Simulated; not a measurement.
# Si2S2Hf2LuBi2O4Br, PBE: a self-consistent calculation at fixed positions

Program: an electronic-structure code (development build), plane waves with its own PAW datasets. The cell is a stack of two films. It was generated, and needn't be a real material.

## Input

Lengths are in Å, energies in eV and positions fractional. Keys for the starting density, mixing and convergence are left out.

```yaml
crystal:
  lattice:
    - [3.44531, -0.125399, 0.027763]
    - [-0.125399, 3.701253, 0.128202]
    - [0.133024, 0.614281, 17.830157]
  atoms:
    - { symbol: Si, position: [0.076296, 0.268176, 0.206635] }
    - { symbol: Si, position: [0.571047, 0.777203, 0.206904] }
    - { symbol: S, position: [0.077537, 0.774669, 0.046882] }
    - { symbol: S, position: [0.571961, 0.277302, 0.366731] }
    - { symbol: Hf, position: [0.083505, 0.782402, 0.318413] }
    - { symbol: Hf, position: [0.56151, 0.269392, 0.092954] }
    - { symbol: Lu, position: [0.950364, 0.706951, 0.653081] }
    - { symbol: Bi, position: [0.453142, 0.21344, 0.498159] }
    - { symbol: Bi, position: [0.444684, 0.218327, 0.808694] }
    - { symbol: O, position: [0.453738, 0.714821, 0.57019] }
    - { symbol: O, position: [0.94776, 0.214503, 0.572847] }
    - { symbol: O, position: [0.4617, 0.713476, 0.734879] }
    - { symbol: O, position: [0.947138, 0.219981, 0.73676] }
    - { symbol: Br, position: [0.96282, 0.717771, 0.933417] }
kpoints:
  mp_grid: { grid: [5, 5, 1], shift: [0.5, 0.5, 0.5] }
magnetization:
  spin_polarized: false
scf:
  occupations: { method: fermi_dirac }
  lower_state_search: "off"
hamiltonian:
  pseudopotentials: { kind: paw }
  xc: pbe
basis:
  ecutwfc: 420
```

## Result

- Free energy: -79100.3617 eV per cell, -5650.0258 eV per atom (its zero depends on the PAW datasets)
- Energy extrapolated to zero smearing: -79100.3026 eV per cell
- Valence electrons: 158
- k-points at the start of the run: 13
- Spin: not polarised

Electrons near each atom are the smooth valence density's integral over a sphere (radii in Å: Si 1.40, S 1.32, Hf 1.40, Lu 1.40, Bi 1.40, O 0.95, Br 1.40). The spheres may overlap, only waves up to 11 Å⁻¹ are summed, and the values aren't ionic charges.

| Atom | Electrons |
|---|---|
| Si 1 | 3.79 |
| Si 2 | 3.78 |
| S 3 | 5.74 |
| S 4 | 5.65 |
| Hf 5 | 24.20 |
| Hf 6 | 24.17 |
| Lu 7 | 23.09 |
| Bi 8 | 13.03 |
| Bi 9 | 12.89 |
| O 10 | 5.73 |
| O 11 | 5.74 |
| O 12 | 5.74 |
| O 13 | 5.75 |
| Br 14 | 6.37 |

Long-wave Fourier components of the smooth valence density, as its integral over the cell times exp(-iG·r), in electrons:

| h k l | d, Å | Re | Im |
|---|---|---|---|
| 0 0 1 | 17.796 | -14.6 | 2.62 |
| 0 0 2 | 8.898 | -13.1 | -24.5 |
| 0 0 3 | 5.932 | 21.0 | -13.6 |
| 0 0 4 | 4.449 | -15.0 | -35.7 |
| 0 1 0 | 3.688 | -0.41 | 3.46 |
| 0 1 1 | 3.662 | -4.84 | -25.0 |
| 0 1 -1 | 3.562 | 1.15 | -14.8 |
| 0 0 5 | 3.559 | -32.0 | 3.41 |
| 0 1 2 | 3.494 | -6.87 | -13.0 |
| 1 0 0 | 3.439 | 2.68 | -1.06 |
| 1 0 1 | 3.388 | -24.9 | 10.5 |
| 1 0 -1 | 3.364 | -11.2 | 1.98 |
| 0 1 -2 | 3.325 | 4.96 | -31.5 |
| 0 1 3 | 3.235 | -38.3 | 54.2 |

This state isn't known to be the ground state.
